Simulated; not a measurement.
# In4Zr2, a composed functional: a self-consistent calculation at fixed positions

Program: an electronic-structure code (development build), plane waves with its own PAW datasets. The cell is a known structure type with other elements put in, then strained and with its atoms displaced. It was generated, and needn't be a real material.

## Input

Lengths are in Å, energies in eV and positions fractional. Keys for the starting density, mixing and convergence are left out.

```yaml
crystal:
  lattice:
    - [0.051189, 4.228213, -0.110554]
    - [7.100568, -2.031479, 0.176693]
    - [-0.077648, 0.114125, -4.429224]
  atoms:
    - { symbol: In, position: [0.066655, 0.983956, 0.966859] }
    - { symbol: In, position: [0.227572, 0.355968, 0.532548] }
    - { symbol: In, position: [0.85941, 0.698822, 0.464026] }
    - { symbol: In, position: [0.492852, 0.960312, 0.555717] }
    - { symbol: Zr, position: [0.29477, 0.65989, 0.936718] }
    - { symbol: Zr, position: [0.65284, 0.270252, 0.087305] }
kpoints:
  mp_grid: { grid: [3, 2, 3], shift: [0, 0, 0] }
magnetization:
  spin_polarized: false
scf:
  occupations: { method: fermi_dirac, width: 0.034 }
hamiltonian:
  pseudopotentials: { kind: paw }
  xc:
    exchange: pbe
    correlation: pbe
    exx: { coeff: 0.456, omega: 0.335 }
basis:
  ecutwfc: 420
```

## Result

The hybrid ran on the mesh above. Its free energy and density were then corrected to a 5×3×4 mesh, by adding the change that a PBE run showed between the two meshes.

- Free energy: -30795.3178 eV per cell, -5132.5530 eV per atom (its zero depends on the PAW datasets)
- Valence electrons: 76
- k-points at the start of the run: 10
- Spin: not polarised

Electrons near each atom are the smooth valence density's integral over a sphere (radii in Å: In 1.40, Zr 1.40). The spheres may overlap, only waves up to 11 Å⁻¹ are summed, and the values aren't ionic charges.

| Atom | Electrons |
|---|---|
| In 1 | 11.75 |
| In 2 | 11.62 |
| In 3 | 11.67 |
| In 4 | 11.77 |
| Zr 5 | 10.02 |
| Zr 6 | 9.88 |

Long-wave Fourier components of the smooth valence density, as its integral over the cell times exp(-iG·r), in electrons:

| h k l | d, Å | Re | Im |
|---|---|---|---|
| 0 1 0 | 7.121 | 5.04 | 4.35 |
| 0 0 1 | 4.423 | -4.03 | 4.11 |
| 1 0 0 | 4.077 | -0.14 | -7.50 |
| 1 -1 0 | 4.021 | -0.49 | -3.30 |
| 0 1 -1 | 3.818 | 8.30 | -6.35 |
| 0 1 1 | 3.699 | 0.50 | 0.18 |
| 0 2 0 | 3.561 | -2.64 | 4.49 |
| 1 1 0 | 3.195 | -3.03 | 6.72 |
| 1 -2 0 | 3.117 | -5.59 | -5.09 |
| 1 -1 1 | 3.068 | -9.25 | -3.98 |
| 1 0 1 | 3.060 | 12.4 | -3.17 |
| 1 0 -1 | 2.939 | -4.13 | -1.22 |
| 1 -1 -1 | 2.890 | 3.16 | -3.09 |
| 0 2 -1 | 2.823 | 3.05 | -14.1 |

This state isn't known to be the ground state.
